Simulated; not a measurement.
# Ti2Na2S4, r2SCAN +U: a self-consistent calculation at fixed positions

Program: an electronic-structure code (development build), plane waves with its own PAW datasets. The cell matches entry 1538532 of the Crystallography Open Database, at 1.042 times its volume per atom.

## Input

Lengths are in Å, energies in eV and positions fractional. Keys for the starting density, mixing and convergence are left out.

```yaml
crystal:
  lattice:
    - [1.75864222, -1.0153586, 13.91096639]
    - [-1.75864222, 1.01534846, 6.9554832]
    - [1.75864222, 3.04605552, 0.0]
  atoms:
    - { symbol: Ti, position: [0.0, 0.0, 0.0], spin: 2.0 }
    - { symbol: Ti, position: [0.5, 0.0, 0.5], spin: 2.0 }
    - { symbol: Na, position: [0.0, 0.5, 0.5] }
    - { symbol: Na, position: [0.5, 0.5, 0.0] }
    - { symbol: S, position: [0.274, 0.274, 0.0] }
    - { symbol: S, position: [0.774, 0.274, 0.5] }
    - { symbol: S, position: [0.226, 0.726, 0.5] }
    - { symbol: S, position: [0.726, 0.726, 0.0] }
kpoints:
  mp_grid: { grid: [3, 6, 5], shift: [0.5, 0.5, 0.5] }
magnetization:
  spin_polarized: true
scf:
  occupations: { method: fermi_dirac }
  lower_state_search: "off"
hamiltonian:
  pseudopotentials: { kind: paw }
  xc: r2scan
  hubbard:
    projectors: all-electron-ortho-atomic
    sites: [{ species: Ti, l: d, u_eff: 1.18 }]
basis:
  ecutwfc: 500
```

## Result

- Free energy: -11618.8057 eV per cell, -1452.3507 eV per atom (its zero depends on the PAW datasets)
- Valence electrons: 66
- Spin: collinear
- Total spin moment of the cell: about 2.0 μB

Electrons near each atom are the smooth valence density's integral over a sphere (radii in Å: Ti 1.40, Na 1.40, S 1.32). The spheres may overlap, only waves up to 11 Å⁻¹ are summed, and the values aren't ionic charges. The spin moments are the program's own, from other spheres that don't overlap.

| Atom | Electrons | Spin moment, μB |
|---|---|---|
| Ti 1 | 11.26 | 0.73 |
| Ti 2 | 11.26 | 0.73 |
| Na 3 | 8.20 | 0.01 |
| Na 4 | 8.20 | 0.01 |
| S 5 | 5.59 | -0.01 |
| S 6 | 5.59 | -0.01 |
| S 7 | 5.59 | -0.01 |
| S 8 | 5.59 | -0.01 |

Long-wave Fourier components of the smooth valence density, as its integral over the cell times exp(-iG·r), in electrons:

| h k l | d, Å | Re | Im |
|---|---|---|---|
| 2 1 0 | 6.955 | 14.0 | 0.00 |
| 4 2 0 | 3.478 | 21.6 | 0.00 |
| 0 1 0 | 3.014 | -0.28 | 0.00 |
| 1 0 -1 | 3.014 | -0.28 | 0.00 |
| 1 0 1 | 3.014 | -0.28 | 0.00 |
| 2 0 0 | 2.924 | 17.6 | 0.00 |
| 1 1 -1 | 2.924 | 17.6 | 0.00 |
| 1 1 1 | 2.924 | 17.6 | 0.00 |
| 2 2 0 | 2.631 | 32.4 | 0.00 |
| 3 1 -1 | 2.631 | 32.4 | 0.00 |
| 3 1 1 | 2.631 | 32.4 | 0.00 |
| 4 1 0 | 2.460 | -4.79 | 0.00 |
| 3 2 -1 | 2.460 | -4.79 | 0.00 |
| 3 2 1 | 2.460 | -4.79 | 0.00 |

This state isn't known to be the ground state.
